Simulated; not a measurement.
# S5Bi10Te10, r2SCAN: a self-consistent calculation at fixed positions

Program: an electronic-structure code (development build), plane waves with its own PAW datasets. The cell is a slab in vacuum. It was generated, and needn't be a real material.

## Input

Lengths are in Å, energies in eV and positions fractional. Keys for the starting density, mixing and convergence are left out.

```yaml
crystal:
  lattice:
    - [10.098541, 0.0, 0.0]
    - [-1.00936, 4.208218, 0.0]
    - [0.0, 0.0, 35.43033803]
  atoms:
    - { symbol: S, position: [0.996263, 0.047265, 0.23990739] }
    - { symbol: S, position: [0.003441, 0.453866, 0.34314948] }
    - { symbol: S, position: [0.086351, 0.957823, 0.4535754] }
    - { symbol: S, position: [0.097174, 0.464203, 0.57128676] }
    - { symbol: S, position: [0.122742, 0.95555, 0.67553808] }
    - { symbol: Bi, position: [0.241579, 0.109017, 0.30797671] }
    - { symbol: Bi, position: [0.21998, 0.543573, 0.41300552] }
    - { symbol: Bi, position: [0.257419, 0.948065, 0.52477484] }
    - { symbol: Bi, position: [0.263877, 0.447297, 0.62502366] }
    - { symbol: Bi, position: [0.282974, 0.026299, 0.74175434] }
    - { symbol: Bi, position: [0.811171, 0.323068, 0.27999198] }
    - { symbol: Bi, position: [0.852567, 0.789231, 0.39762525] }
    - { symbol: Bi, position: [0.888259, 0.348438, 0.49851974] }
    - { symbol: Bi, position: [0.963778, 0.940948, 0.61637048] }
    - { symbol: Bi, position: [0.995326, 0.276069, 0.71440688] }
    - { symbol: Te, position: [0.362761, 0.622144, 0.2669593] }
    - { symbol: Te, position: [0.393073, 0.169326, 0.36911911] }
    - { symbol: Te, position: [0.415035, 0.628794, 0.47230662] }
    - { symbol: Te, position: [0.460307, 0.05393, 0.56539091] }
    - { symbol: Te, position: [0.455371, 0.563775, 0.68863708] }
    - { symbol: Te, position: [0.634196, 0.884659, 0.32932756] }
    - { symbol: Te, position: [0.721766, 0.331572, 0.43089543] }
    - { symbol: Te, position: [0.736518, 0.839182, 0.53562281] }
    - { symbol: Te, position: [0.750187, 0.203952, 0.64647694] }
    - { symbol: Te, position: [0.797361, 0.740817, 0.76009261] }
kpoints:
  mp_grid: { grid: [2, 4, 1], shift: [0.5, 0.5, 0.0] }
magnetization:
  spin_polarized: false
scf:
  occupations: { method: gaussian, width: 0.0205 }
  lower_state_search: "off"
hamiltonian:
  pseudopotentials: { kind: paw }
  xc: r2scan
efield:
  axis: 3
  dipole_correction: true
  amplitude: 0.209
basis:
  ecutwfc: 500
```

## Result

- Free energy: -198582.6760 eV per cell, -7943.3070 eV per atom (its zero depends on the PAW datasets)
- Energy extrapolated to zero smearing: -198582.6732 eV per cell
- Valence electrons: 340
- k-points at the start of the run: 4
- Spin: not polarised

Electrons near each atom are the smooth valence density's integral over a sphere (radii in Å: S 1.32, Bi 1.40, Te 1.40). The spheres may overlap, only waves up to 11 Å⁻¹ are summed, and the values aren't ionic charges.

| Atom | Electrons |
|---|---|
| S 1 | 4.99 |
| S 2 | 5.10 |
| S 3 | 5.19 |
| S 4 | 5.31 |
| S 5 | 5.37 |
| Bi 6 | 12.83 |
| Bi 7 | 12.67 |
| Bi 8 | 12.87 |
| Bi 9 | 12.72 |
| Bi 10 | 12.62 |
| Bi 11 | 12.58 |
| Bi 12 | 12.86 |
| Bi 13 | 12.73 |
| Bi 14 | 12.71 |
| Bi 15 | 12.69 |
| Te 16 | 14.06 |
| Te 17 | 14.18 |
| Te 18 | 14.07 |
| Te 19 | 14.21 |
| Te 20 | 13.97 |
| Te 21 | 14.02 |
| Te 22 | 14.34 |
| Te 23 | 14.09 |
| Te 24 | 13.99 |
| Te 25 | 13.91 |

Long-wave Fourier components of the smooth valence density, as its integral over the cell times exp(-iG·r), in electrons:

| h k l | d, Å | Re | Im |
|---|---|---|---|
| 0 0 1 | 35.430 | -200 | 4.27 |
| 0 0 2 | 17.715 | -20.7 | 6.57 |
| 0 0 3 | 11.810 | 56.9 | -9.57 |
| 1 0 0 | 9.820 | 1.75 | -7.85 |
| 1 0 1 | 9.463 | 2.35 | 19.6 |
| 1 0 -1 | 9.463 | 5.71 | -11.7 |
| 0 0 4 | 8.858 | 24.6 | -4.23 |
| 1 0 2 | 8.589 | -13.5 | -5.25 |
| 1 0 -2 | 8.589 | 0.41 | 16.9 |
| 1 0 3 | 7.551 | 5.80 | -15.8 |
| 1 0 -3 | 7.551 | -11.3 | -3.76 |
| 0 0 5 | 7.086 | -31.5 | 6.26 |
| 1 0 4 | 6.577 | 2.57 | 13.4 |
| 1 0 -4 | 6.577 | 1.30 | -15.1 |

This state isn't known to be the ground state.
